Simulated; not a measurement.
# La4As8, PBEsol: a self-consistent calculation at fixed positions

Program: an electronic-structure code (development build), plane waves with its own PAW datasets. The cell is a known structure type with other elements put in, then strained and with its atoms displaced. It was generated, and needn't be a real material.

## Input

Lengths are in Å, energies in eV and positions fractional. Keys for the starting density, mixing and convergence are left out.

```yaml
crystal:
  lattice:
    - [7.057534, -0.098509, -0.084682]
    - [-0.098509, 6.941366, -0.083648]
    - [-0.084682, -0.083648, 6.81251]
  atoms:
    - { symbol: La, position: [0.244851, 0.255882, 0.236891] }
    - { symbol: La, position: [0.748408, 0.763647, 0.272228] }
    - { symbol: La, position: [0.24207, 0.758401, 0.757494] }
    - { symbol: La, position: [0.73609, 0.237988, 0.756057] }
    - { symbol: As, position: [0.896614, 0.901729, 0.910983] }
    - { symbol: As, position: [0.09216, 0.116511, 0.889007] }
    - { symbol: As, position: [0.888364, 0.103318, 0.085906] }
    - { symbol: As, position: [0.102049, 0.899652, 0.110253] }
    - { symbol: As, position: [0.592455, 0.596216, 0.597989] }
    - { symbol: As, position: [0.421595, 0.399601, 0.608002] }
    - { symbol: As, position: [0.608585, 0.383124, 0.368693] }
    - { symbol: As, position: [0.407575, 0.594736, 0.399677] }
kpoints:
  mp_grid: { grid: [3, 3, 3], shift: [0.5, 0.5, 0.5] }
magnetization:
  spin_polarized: false
scf:
  occupations: { method: fermi_dirac, width: 0.0223 }
  lower_state_search: "off"
hamiltonian:
  pseudopotentials: { kind: paw }
  xc: pbesol
basis:
  ecutwfc: 420
```

## Result

- Free energy: -63119.1422 eV per cell, -5259.9285 eV per atom (its zero depends on the PAW datasets)
- Energy extrapolated to zero smearing: -63119.1312 eV per cell
- Valence electrons: 164
- k-points at the start of the run: 14
- Spin: not polarised

Electrons near each atom are the smooth valence density's integral over a sphere (radii in Å: La 1.40, As 1.40). The spheres may overlap, only waves up to 11 Å⁻¹ are summed, and the values aren't ionic charges.

| Atom | Electrons |
|---|---|
| La 1 | 8.49 |
| La 2 | 8.43 |
| La 3 | 8.37 |
| La 4 | 8.50 |
| As 5 | 16.46 |
| As 6 | 15.62 |
| As 7 | 16.31 |
| As 8 | 15.54 |
| As 9 | 16.70 |
| As 10 | 16.32 |
| As 11 | 15.21 |
| As 12 | 16.14 |

Long-wave Fourier components of the smooth valence density, as its integral over the cell times exp(-iG·r), in electrons:

| h k l | d, Å | Re | Im |
|---|---|---|---|
| 1 0 0 | 7.054 | -1.94 | 3.60 |
| 0 1 0 | 6.938 | 1.08 | -3.27 |
| 0 0 1 | 6.809 | 2.52 | -1.27 |
| 1 -1 0 | 5.019 | 64.2 | 0.66 |
| 1 0 -1 | 4.961 | 64.5 | -0.78 |
| 0 1 -1 | 4.921 | 63.1 | -3.71 |
| 1 1 0 | 4.877 | 67.7 | 2.20 |
| 1 0 1 | 4.839 | 66.3 | 0.50 |
| 0 1 1 | 4.801 | 64.2 | -1.60 |
| 1 -1 1 | 4.040 | -3.01 | -0.53 |
| 1 -1 -1 | 4.040 | 1.71 | 6.48 |
| 1 1 -1 | 4.032 | -0.89 | -2.60 |
| 1 1 1 | 3.901 | 1.33 | 5.17 |
| 2 0 0 | 3.527 | 9.16 | -2.63 |

This state isn't known to be the ground state.
